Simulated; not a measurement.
# Ga6P6O24, r2SCAN: a self-consistent calculation at fixed positions

Program: an electronic-structure code (development build), plane waves with its own PAW datasets. The cell is a slab in vacuum. It was generated, and needn't be a real material.

## Input

Lengths are in Å, energies in eV and positions fractional. Keys for the starting density, mixing and convergence are left out.

```yaml
crystal:
  lattice:
    - [5.592615, 0.0, 0.0]
    - [-1.825736, -5.348028, 0.0]
    - [0.0, 0.0, 29.0332154]
  atoms:
    - { symbol: Ga, position: [0.367884, 0.629078, 0.40809036] }
    - { symbol: Ga, position: [0.913816, 0.073492, 0.55896707] }
    - { symbol: Ga, position: [0.491777, 0.492055, 0.70723188] }
    - { symbol: Ga, position: [0.195611, 0.803899, 0.29276812] }
    - { symbol: Ga, position: [0.723232, 0.231861, 0.44529088] }
    - { symbol: Ga, position: [0.319737, 0.682998, 0.5973377] }
    - { symbol: P, position: [0.967394, 0.033027, 0.37164361] }
    - { symbol: P, position: [0.533411, 0.460174, 0.51843855] }
    - { symbol: P, position: [0.108884, 0.913387, 0.66667443] }
    - { symbol: P, position: [0.596144, 0.417399, 0.33125445] }
    - { symbol: P, position: [0.168844, 0.860852, 0.4855398] }
    - { symbol: P, position: [0.696641, 0.292584, 0.62842914] }
    - { symbol: O, position: [0.956322, 0.064323, 0.32543899] }
    - { symbol: O, position: [0.51432, 0.486353, 0.46932138] }
    - { symbol: O, position: [0.04784, 0.926787, 0.62127705] }
    - { symbol: O, position: [0.813043, 0.527842, 0.31026796] }
    - { symbol: O, position: [0.39948, 0.961241, 0.45710147] }
    - { symbol: O, position: [0.943849, 0.384185, 0.60918598] }
    - { symbol: O, position: [0.138521, 0.842768, 0.37439138] }
    - { symbol: O, position: [0.688197, 0.290969, 0.52006355] }
    - { symbol: O, position: [0.2683, 0.740678, 0.67198065] }
    - { symbol: O, position: [0.473977, 0.176485, 0.31116899] }
    - { symbol: O, position: [0.03602, 0.623002, 0.4583338] }
    - { symbol: O, position: [0.594026, 0.051756, 0.60555647] }
    - { symbol: O, position: [0.596815, 0.383671, 0.38173279] }
    - { symbol: O, position: [0.162271, 0.815966, 0.52975043] }
    - { symbol: O, position: [0.73119, 0.255275, 0.67917131] }
    - { symbol: O, position: [0.078109, 0.269155, 0.39197711] }
    - { symbol: O, position: [0.630222, 0.692932, 0.54176699] }
    - { symbol: O, position: [0.190875, 0.135606, 0.69086708] }
    - { symbol: O, position: [0.392647, 0.571923, 0.32805529] }
    - { symbol: O, position: [0.982924, 0.047169, 0.48492889] }
    - { symbol: O, position: [0.558916, 0.465114, 0.6311997] }
    - { symbol: O, position: [0.71546, 0.901642, 0.39631745] }
    - { symbol: O, position: [0.296338, 0.371314, 0.53772641] }
    - { symbol: O, position: [0.859311, 0.813788, 0.69121417] }
kpoints:
  mp_grid: { grid: [4, 4, 1], shift: [0.5, 0.0, 0.0] }
magnetization:
  spin_polarized: false
scf:
  occupations: { method: fermi_dirac }
  lower_state_search: "off"
hamiltonian:
  pseudopotentials: { kind: paw }
  xc: r2scan
efield:
  axis: 3
  dipole_correction: true
  amplitude: 0.005
basis:
  ecutwfc: 500
```

## Result

- Free energy: -40930.5330 eV per cell, -1136.9592 eV per atom (its zero depends on the PAW datasets)
- Energy extrapolated to zero smearing: -40930.3263 eV per cell
- Valence electrons: 252
- k-points at the start of the run: 8
- Spin: not polarised

Electrons near each atom are the smooth valence density's integral over a sphere (radii in Å: Ga 1.40, P 1.39, O 0.95). The spheres may overlap, only waves up to 11 Å⁻¹ are summed, and the values aren't ionic charges.

| Atom | Electrons |
|---|---|
| Ga 1 | 11.58 |
| Ga 2 | 11.51 |
| Ga 3 | 11.42 |
| Ga 4 | 11.36 |
| Ga 5 | 11.64 |
| Ga 6 | 11.42 |
| P 7 | 11.07 |
| P 8 | 12.33 |
| P 9 | 11.94 |
| P 10 | 11.51 |
| P 11 | 10.84 |
| P 12 | 11.71 |
| O 13 | 6.07 |
| O 14 | 6.05 |
| O 15 | 6.11 |
| O 16 | 6.14 |
| O 17 | 6.01 |
| O 18 | 6.04 |
| O 19 | 5.74 |
| O 20 | 5.99 |
| O 21 | 5.88 |
| O 22 | 5.97 |
| O 23 | 5.89 |
| O 24 | 6.02 |
| O 25 | 5.96 |
| O 26 | 6.18 |
| O 27 | 5.86 |
| O 28 | 6.05 |
| O 29 | 6.04 |
| O 30 | 6.04 |
| O 31 | 5.74 |
| O 32 | 5.73 |
| O 33 | 6.04 |
| O 34 | 5.91 |
| O 35 | 6.10 |
| O 36 | 5.84 |

Long-wave Fourier components of the smooth valence density, as its integral over the cell times exp(-iG·r), in electrons:

| h k l | d, Å | Re | Im |
|---|---|---|---|
| 0 0 1 | 29.033 | -176 | 1.18 |
| 0 0 2 | 14.517 | 28.6 | -0.66 |
| 0 0 3 | 9.678 | 51.3 | -1.07 |
| 0 0 4 | 7.258 | -25.6 | 2.16 |
| 0 0 5 | 5.807 | -22.3 | -1.86 |
| 0 1 0 | 5.348 | -4.91 | 5.32 |
| 1 0 0 | 5.293 | -9.56 | -6.61 |
| 0 1 1 | 5.260 | 5.35 | -3.11 |
| 0 1 -1 | 5.260 | -3.52 | 2.83 |
| 1 0 1 | 5.207 | -0.49 | -3.50 |
| 1 0 -1 | 5.207 | 10.8 | 4.07 |
| 0 1 2 | 5.018 | 5.00 | -10.1 |
| 0 1 -2 | 5.018 | 5.55 | -5.72 |
| 1 0 2 | 4.973 | 4.46 | 7.05 |

This state isn't known to be the ground state.
